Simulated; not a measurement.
# Rh2CaB2, PBE with spin-orbit coupling: a self-consistent calculation at fixed positions

Program: an electronic-structure code (development build), plane waves with its own PAW datasets. The cell is a known structure type with other elements put in, at an estimated volume. It was generated, and needn't be a real material.

## Input

Lengths are in Å, energies in eV and positions fractional. Keys for the starting density, mixing and convergence are left out.

```yaml
crystal:
  lattice:
    - [0.0, 3.614931, 0.0]
    - [3.614931, 0.0, 0.0]
    - [1.807465, 1.807465, -5.193866]
  atoms:
    - { symbol: Rh, position: [0.75, 0.25, 0.5], spin: 1, spin_axis: [0.31224, 0.31224, -0.89723] }
    - { symbol: Rh, position: [0.25, 0.75, 0.5], spin: 1, spin_axis: [0.31224, 0.31224, -0.89723] }
    - { symbol: Ca, position: [0.0, 0.0, 0.0] }
    - { symbol: B, position: [0.319, 0.319, 0.362] }
    - { symbol: B, position: [0.681, 0.681, 0.638] }
kpoints:
  mp_grid: { grid: [5, 5, 4], shift: [0.5, 0.5, 0.0] }
magnetization:
  noncollinear: true
  spin_orbit: true
scf:
  occupations: { method: fermi_dirac }
hamiltonian:
  pseudopotentials: { kind: paw_fr }
  xc: pbe
basis:
  ecutwfc: 420
```

## Result

- Free energy: -14938.9587 eV per cell, -2987.7917 eV per atom (its zero depends on the PAW datasets)
- Energy extrapolated to zero smearing: -14938.9365 eV per cell
- Valence electrons: 50
- k-points at the start of the run: 33
- Spin: spinor wavefunctions, with every site's spin moment under 0.01 μB

Electrons near each atom are the smooth valence density's integral over a sphere (radii in Å: Rh 1.40, Ca 1.40, B 1.15). The spheres may overlap, only waves up to 11 Å⁻¹ are summed, and the values aren't ionic charges.

| Atom | Electrons |
|---|---|
| Rh 1 | 17.47 |
| Rh 2 | 17.47 |
| Ca 3 | 8.47 |
| B 4 | 3.73 |
| B 5 | 3.73 |

Long-wave Fourier components of the smooth valence density, as the integral over the cell of the density times exp(-iG·r), in electrons:

| h k l | d, Å | Re | Im |
|---|---|---|---|
| 0 0 1 | 5.194 | -24.0 | 0.00 |
| 0 1 0 | 3.414 | 4.79 | 0.00 |
| 1 0 0 | 3.414 | 4.79 | 0.00 |
| 0 1 1 | 3.414 | 4.79 | 0.00 |
| 1 0 1 | 3.414 | 4.79 | 0.00 |
| 0 0 2 | 2.597 | 23.1 | 0.00 |
| 1 -1 0 | 2.556 | -11.4 | 0.00 |
| 1 1 1 | 2.556 | -11.4 | 0.00 |
| 0 1 -1 | 2.501 | 6.62 | 0.00 |
| 1 0 -1 | 2.501 | 6.62 | 0.00 |
| 0 1 2 | 2.501 | 6.62 | 0.00 |
| 1 0 2 | 2.501 | 6.62 | 0.00 |
| 1 1 0 | 2.293 | 19.4 | 0.00 |
| 1 -1 1 | 2.293 | 19.4 | 0.00 |

This state isn't known to be the ground state.
